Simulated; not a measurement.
# ReO6NaIZn, r2SCAN: a self-consistent calculation at fixed positions

Program: an electronic-structure code (development build), plane waves with its own PAW datasets. The cell is a crystal's, with a point defect. It was generated, and needn't be a real material.

## Input

Lengths are in Å, energies in eV and positions fractional. Keys for the starting density, mixing and convergence are left out.

```yaml
crystal:
  lattice:
    - [-0.017358, 5.524623, 0.148258]
    - [5.780381, -0.017358, 0.140606]
    - [2.780625, 2.647256, -4.038833]
  atoms:
    - { symbol: Re, position: [0.544152, 0.52187, 0.975764] }
    - { symbol: O, position: [0.241575, 0.288121, 0.475629] }
    - { symbol: O, position: [0.68825, 0.707216, 0.571173] }
    - { symbol: O, position: [0.218563, 0.318103, 0.995223] }
    - { symbol: O, position: [0.29797, 0.753088, 0.00598] }
    - { symbol: O, position: [0.791129, 0.716944, 0.980489] }
    - { symbol: O, position: [0.702118, 0.233821, 0.995853] }
    - { symbol: Na, position: [0.729482, 0.241166, 0.503696] }
    - { symbol: I, position: [0.253498, 0.770614, 0.492832] }
    - { symbol: Zn, position: [0.007297, 0.991023, 0.988876] }
kpoints:
  mp_grid: { grid: [4, 4, 4], shift: [0.0, 0.0, 0.0] }
magnetization:
  spin_polarized: false
scf:
  occupations: { method: tetrahedron }
  lower_state_search: "off"
hamiltonian:
  pseudopotentials: { kind: paw }
  xc: r2scan
basis:
  ecutwfc: 500
```

## Result

- Free energy: -26628.7104 eV per cell, -2662.8710 eV per atom (its zero depends on the PAW datasets)
- Valence electrons: 89
- k-points at the start of the run: 36
- Spin: not polarised

Electrons near each atom are the smooth valence density's integral over a sphere (radii in Å: Re 1.40, O 0.95, Na 1.40, I 1.40, Zn 1.40). The spheres may overlap, only waves up to 11 Å⁻¹ are summed, and the values aren't ionic charges.

| Atom | Electrons |
|---|---|
| Re 1 | 15.06 |
| O 2 | 5.54 |
| O 3 | 5.82 |
| O 4 | 5.55 |
| O 5 | 5.66 |
| O 6 | 5.79 |
| O 7 | 5.68 |
| Na 8 | 8.15 |
| I 9 | 14.77 |
| Zn 10 | 11.15 |

Long-wave Fourier components of the smooth valence density, as its integral over the cell times exp(-iG·r), in electrons:

| h k l | d, Å | Re | Im |
|---|---|---|---|
| 0 1 0 | 4.862 | -4.39 | 7.96 |
| 1 0 0 | 4.720 | -4.42 | -3.71 |
| 0 1 1 | 4.645 | -5.79 | -4.16 |
| 1 0 1 | 4.497 | -3.34 | 7.04 |
| 0 0 1 | 4.175 | 10.8 | 4.05 |
| 1 -1 0 | 4.006 | 8.70 | -0.99 |
| 1 1 1 | 3.974 | 9.23 | 0.12 |
| 1 1 0 | 2.987 | 23.5 | -3.79 |
| 1 -1 -1 | 2.897 | 22.2 | -5.04 |
| 0 2 1 | 2.888 | 24.8 | -1.60 |
| 1 -1 1 | 2.884 | 23.1 | 2.82 |
| 1 1 2 | 2.781 | 22.1 | 1.38 |
| 2 0 1 | 2.760 | 23.5 | 0.76 |
| 0 1 -1 | 2.557 | 1.56 | 0.48 |

This state isn't known to be the ground state.
